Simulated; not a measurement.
# K2Dy2Zn2Se6, PBE: a self-consistent calculation at fixed positions

Program: an electronic-structure code (development build), plane waves with its own PAW datasets. The cell is a known structure type with other elements put in, then strained and with its atoms displaced. It was generated, and needn't be a real material.

## Input

Lengths are in Å, energies in eV and positions fractional. Keys for the starting density, mixing and convergence are left out.

```yaml
crystal:
  lattice:
    - [4.06459, 0.067296, 0.01632]
    - [1.904045, -7.762889, -0.120427]
    - [-0.043256, -0.178838, -10.648296]
  atoms:
    - { symbol: K, position: [0.748373, 0.514701, 0.748265] }
    - { symbol: K, position: [0.247266, 0.483601, 0.247531] }
    - { symbol: Dy, position: [0.994929, 0.002823, 0.996465] }
    - { symbol: Dy, position: [0.00782, 0.999081, 0.502501] }
    - { symbol: Zn, position: [0.471707, 0.079131, 0.754268] }
    - { symbol: Zn, position: [0.539877, 0.920248, 0.253012] }
    - { symbol: Se, position: [0.35807, 0.254529, 0.948719] }
    - { symbol: Se, position: [0.623038, 0.752548, 0.445225] }
    - { symbol: Se, position: [0.621644, 0.755264, 0.057202] }
    - { symbol: Se, position: [0.371341, 0.244214, 0.558734] }
    - { symbol: Se, position: [0.072005, 0.883987, 0.750297] }
    - { symbol: Se, position: [0.935136, 0.123635, 0.250283] }
kpoints:
  mp_grid: { grid: [5, 3, 2], shift: [0.5, 0.5, 0.5] }
magnetization:
  spin_polarized: false
scf:
  occupations: { method: fermi_dirac }
  lower_state_search: "off"
hamiltonian:
  pseudopotentials: { kind: paw }
  xc: pbe
basis:
  ecutwfc: 420
```

## Result

- Free energy: -63747.2438 eV per cell, -5312.2703 eV per atom (its zero depends on the PAW datasets)
- Energy extrapolated to zero smearing: -63746.4598 eV per cell
- Valence electrons: 178
- k-points at the start of the run: 15
- Spin: not polarised

Electrons near each atom are the smooth valence density's integral over a sphere (radii in Å: K 1.40, Dy 1.40, Zn 1.40, Se 1.40). The spheres may overlap, only waves up to 11 Å⁻¹ are summed, and the values aren't ionic charges.

| Atom | Electrons |
|---|---|
| K 1 | 7.80 |
| K 2 | 7.81 |
| Dy 3 | 17.88 |
| Dy 4 | 17.88 |
| Zn 5 | 11.33 |
| Zn 6 | 11.32 |
| Se 7 | 15.04 |
| Se 8 | 15.06 |
| Se 9 | 15.04 |
| Se 10 | 15.06 |
| Se 11 | 15.13 |
| Se 12 | 15.09 |

Long-wave Fourier components of the smooth valence density, as its integral over the cell times exp(-iG·r), in electrons:

| h k l | d, Å | Re | Im |
|---|---|---|---|
| 0 0 1 | 10.644 | 0.29 | 0.52 |
| 0 1 0 | 7.790 | 63.2 | -0.80 |
| 0 1 1 | 6.388 | 8.38 | 0.01 |
| 0 1 -1 | 6.189 | -9.57 | -1.89 |
| 0 0 2 | 5.322 | 13.5 | -0.44 |
| 0 1 2 | 4.464 | 7.56 | 0.85 |
| 0 1 -2 | 4.328 | 8.49 | -0.56 |
| 1 0 0 | 3.963 | -0.79 | -1.51 |
| 1 1 0 | 3.900 | -3.02 | -2.07 |
| 0 2 0 | 3.895 | 2.93 | 0.77 |
| 1 0 -1 | 3.733 | -14.1 | -0.60 |
| 0 2 1 | 3.697 | -6.24 | 2.89 |
| 1 0 1 | 3.695 | 15.1 | 0.61 |
| 1 1 1 | 3.664 | -13.0 | 2.26 |

This state isn't known to be the ground state.
